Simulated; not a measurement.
# Fe2Se, r2SCAN +U with spin-orbit coupling: a self-consistent calculation at fixed positions

Program: an electronic-structure code (development build), plane waves with its own PAW datasets. The cell is a known structure type with other elements put in, then strained and with its atoms displaced. It was generated, and needn't be a real material.

## Input

Lengths are in Å, energies in eV and positions fractional. Keys for the starting density, mixing and convergence are left out.

```yaml
crystal:
  lattice:
    - [-0.029636, 3.063022, 3.113489]
    - [3.044391, 0.00855, 3.075302]
    - [3.070442, 3.050886, -0.017501]
  atoms:
    - { symbol: Fe, position: [0.278265, 0.299586, 0.241206], spin: 4, spin_axis: [0.70936, 0.70484, -0.00404] }
    - { symbol: Fe, position: [0.745936, 0.684318, 0.838007], spin: 4, spin_axis: [0.70936, 0.70484, -0.00404] }
    - { symbol: Se, position: [0.071547, 0.918845, 0.04997] }
kpoints:
  mp_grid: { grid: [5, 5, 5], shift: [0.5, 0.5, 0.0] }
magnetization:
  noncollinear: true
  spin_orbit: true
scf:
  occupations: { method: fermi_dirac, width: 0.0111 }
hamiltonian:
  pseudopotentials: { kind: paw_fr }
  xc: r2scan
  hubbard:
    projectors: all-electron-ortho-atomic
    sites: [{ species: Fe, l: d, u_eff: 3.14 }]
basis:
  ecutwfc: 500
```

## Result

- Free energy: -14440.6389 eV per cell, -4813.5463 eV per atom (its zero depends on the PAW datasets)
- Energy extrapolated to zero smearing: -14440.6389 eV per cell
- Valence electrons: 48
- k-points at the start of the run: 125
- Spin: spinor wavefunctions
- Total spin moment of the cell: about (4.2, 4.2, 0.0) μB

Electrons near each atom are the smooth valence density's integral over a sphere (radii in Å: Fe 1.40, Se 1.40). The spheres may overlap, only waves up to 11 Å⁻¹ are summed, and the values aren't ionic charges. The spin moments are the program's own, under a smooth weight round each atom that overlaps its neighbours', so an atom can show some of a neighbour's spin and they needn't add up to the total.

| Atom | Electrons | Spin moment (x, y, z), μB |
|---|---|---|
| Fe 1 | 15.41 | 1.93, 1.92, -0.01 |
| Fe 2 | 15.28 | 1.94, 1.93, -0.01 |
| Se 3 | 15.35 | 0.06, 0.06, 0.00 |

Eigenvalues of the Hubbard occupation matrices (spin and orbital together):

- Fe 1 3d: 0.02 0.05 0.07 0.85 0.93 0.94 0.98 0.99 0.99 0.99
- Fe 2 3d: 0.03 0.04 0.04 0.90 0.92 0.97 0.98 0.98 0.99 0.99

Long-wave Fourier components of the smooth valence density, as its integral over the cell times exp(-iG·r), in electrons:

| h k l | d, Å | Re | Im |
|---|---|---|---|
| 1 0 0 | 3.582 | 8.32 | -5.03 |
| 0 0 1 | 3.563 | 18.7 | -5.54 |
| 1 1 1 | 3.537 | 15.4 | -4.10 |
| 0 1 0 | 3.524 | 1.56 | 5.41 |
| 1 1 0 | 3.103 | -9.68 | 1.21 |
| 0 1 1 | 3.072 | -11.8 | 6.78 |
| 1 0 1 | 3.053 | -13.5 | -0.43 |
| 1 0 -1 | 2.203 | 25.3 | 1.80 |
| 2 1 1 | 2.183 | 23.1 | -11.5 |
| 0 1 -1 | 2.169 | 19.4 | 10.3 |
| 1 -1 0 | 2.167 | 22.3 | -9.04 |
| 1 1 2 | 2.164 | 22.7 | -13.5 |
| 1 2 1 | 2.163 | 23.5 | -1.47 |
| 2 1 0 | 1.879 | 15.2 | -3.66 |

This state isn't known to be the ground state.
